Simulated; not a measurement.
# Cu4Zn2Si2S8, PBE: a self-consistent calculation at fixed positions

Program: an electronic-structure code (development build), plane waves with its own PAW datasets. The cell is a slab in vacuum. It was generated, and needn't be a real material.

## Input

Lengths are in Å, energies in eV and positions fractional. Keys for the starting density, mixing and convergence are left out.

```yaml
crystal:
  lattice:
    - [6.338654, 0.0, 0.0]
    - [-0.065295, -7.494679, 0.0]
    - [0.0, 0.0, 21.03167478]
  atoms:
    - { symbol: Cu, position: [0.15914, 0.25267, 0.54754552] }
    - { symbol: Cu, position: [0.824142, 0.253938, 0.40858876] }
    - { symbol: Cu, position: [0.17632, 0.758417, 0.54859907] }
    - { symbol: Cu, position: [0.823682, 0.750723, 0.40415231] }
    - { symbol: Zn, position: [0.345441, 0.004088, 0.40509898] }
    - { symbol: Zn, position: [0.63032, 0.498483, 0.54691186] }
    - { symbol: Si, position: [0.66802, 0.998976, 0.54869068] }
    - { symbol: Si, position: [0.330212, 0.489203, 0.41100888] }
    - { symbol: S, position: [0.355322, 0.017496, 0.5867237] }
    - { symbol: S, position: [0.62991, 0.485118, 0.43960744] }
    - { symbol: S, position: [0.678974, 0.001929, 0.44626042] }
    - { symbol: S, position: [0.315785, 0.502913, 0.59584769] }
    - { symbol: S, position: [0.165983, 0.260838, 0.43737734] }
    - { symbol: S, position: [0.814576, 0.233395, 0.58356305] }
    - { symbol: S, position: [0.174892, 0.738692, 0.4429878] }
    - { symbol: S, position: [0.827175, 0.768645, 0.58475996] }
kpoints:
  mp_grid: { grid: [3, 3, 1], shift: [0.5, 0.5, 0.0] }
magnetization:
  spin_polarized: false
scf:
  occupations: { method: fermi_dirac }
  lower_state_search: "off"
hamiltonian:
  pseudopotentials: { kind: paw }
  xc: pbe
efield:
  axis: 3
  dipole_correction: true
  amplitude: 0.086
basis:
  ecutwfc: 420
```

## Result

- Free energy: -41630.2073 eV per cell, -2601.8880 eV per atom (its zero depends on the PAW datasets)
- Energy extrapolated to zero smearing: -41630.1004 eV per cell
- Valence electrons: 156
- k-points at the start of the run: 5
- Spin: not polarised

Electrons near each atom are the smooth valence density's integral over a sphere (radii in Å: Cu 1.40, Zn 1.40, Si 1.40, S 1.32). The spheres may overlap, only waves up to 11 Å⁻¹ are summed, and the values aren't ionic charges.

| Atom | Electrons |
|---|---|
| Cu 1 | 18.65 |
| Cu 2 | 18.69 |
| Cu 3 | 18.66 |
| Cu 4 | 18.41 |
| Zn 5 | 11.25 |
| Zn 6 | 11.44 |
| Si 7 | 4.07 |
| Si 8 | 3.95 |
| S 9 | 5.40 |
| S 10 | 5.69 |
| S 11 | 5.60 |
| S 12 | 5.30 |
| S 13 | 5.58 |
| S 14 | 5.45 |
| S 15 | 5.46 |
| S 16 | 5.39 |

Long-wave Fourier components of the smooth valence density, as its integral over the cell times exp(-iG·r), in electrons:

| h k l | d, Å | Re | Im |
|---|---|---|---|
| 0 0 1 | 21.032 | -138 | -9.81 |
| 0 0 2 | 10.516 | 89.7 | 13.5 |
| 0 1 0 | 7.495 | 0.56 | -1.63 |
| 0 1 1 | 7.060 | 0.24 | -3.88 |
| 0 1 -1 | 7.060 | 0.41 | 7.24 |
| 0 0 3 | 7.011 | -28.9 | -7.65 |
| 1 0 0 | 6.338 | 15.3 | -0.31 |
| 0 1 2 | 6.103 | -2.24 | 7.82 |
| 0 1 -2 | 6.103 | -3.04 | -11.3 |
| 1 0 1 | 6.069 | 3.14 | 0.08 |
| 1 0 -1 | 6.069 | -30.8 | 4.86 |
| 1 0 2 | 5.428 | -19.7 | -4.91 |
| 1 0 -2 | 5.428 | 38.9 | -11.2 |
| 0 0 4 | 5.258 | -25.3 | -7.12 |

This state isn't known to be the ground state.
